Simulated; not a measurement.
# BaN, r2SCAN: a self-consistent calculation at fixed positions

Program: an electronic-structure code (development build), plane waves with its own PAW datasets. The cell is a known structure type with other elements put in, then strained and with its atoms displaced. It was generated, and needn't be a real material.

## Input

Lengths are in Å, energies in eV and positions fractional. Keys for the starting density, mixing and convergence are left out.

```yaml
crystal:
  lattice:
    - [0.006457, 2.691708, 2.699113]
    - [2.702225, 0.001017, 2.704553]
    - [2.698884, 2.693807, 0.004358]
  atoms:
    - { symbol: Ba, position: [0.968835, 0.934731, 0.099942] }
    - { symbol: "N", position: [0.583406, 0.523885, 0.454654] }
kpoints:
  mp_grid: { grid: [6, 6, 6], shift: [0.0, 0.5, 0.0] }
magnetization:
  spin_polarized: false
scf:
  occupations: { method: fermi_dirac }
  lower_state_search: "off"
hamiltonian:
  pseudopotentials: { kind: paw }
  xc: r2scan
basis:
  ecutwfc: 500
```

## Result

- Free energy: -6348.8351 eV per cell, -3174.4176 eV per atom (its zero depends on the PAW datasets)
- Energy extrapolated to zero smearing: -6348.8077 eV per cell
- Valence electrons: 15
- k-points at the start of the run: 108
- Spin: not polarised

Electrons near each atom are the smooth valence density's integral over a sphere (radii in Å: Ba 1.40, N 1.02). The spheres may overlap, only waves up to 11 Å⁻¹ are summed, and the values aren't ionic charges.

| Atom | Electrons |
|---|---|
| Ba 1 | 7.63 |
| N 2 | 4.73 |

Long-wave Fourier components of the smooth valence density, as its integral over the cell times exp(-iG·r), in electrons:

| h k l | d, Å | Re | Im |
|---|---|---|---|
| 1 1 1 | 3.118 | 0.35 | 1.29 |
| 0 1 0 | 3.116 | -0.18 | 2.01 |
| 0 0 1 | 3.111 | -0.45 | -3.17 |
| 1 0 0 | 3.108 | 0.50 | 2.51 |
| 1 1 0 | 2.700 | 4.82 | -0.52 |
| 0 1 1 | 2.697 | 5.84 | -0.17 |
| 1 0 1 | 2.692 | 5.56 | -1.90 |
| 1 2 1 | 1.912 | 2.21 | -0.72 |
| 0 1 -1 | 1.907 | 1.99 | -0.24 |
| 1 1 2 | 1.907 | 2.27 | -0.57 |
| 2 1 1 | 1.906 | 1.75 | -1.36 |
| 1 0 -1 | 1.905 | 1.69 | -0.88 |
| 1 -1 0 | 1.904 | 2.27 | -0.78 |
| 1 2 0 | 1.629 | -0.84 | 1.06 |

This state isn't known to be the ground state.
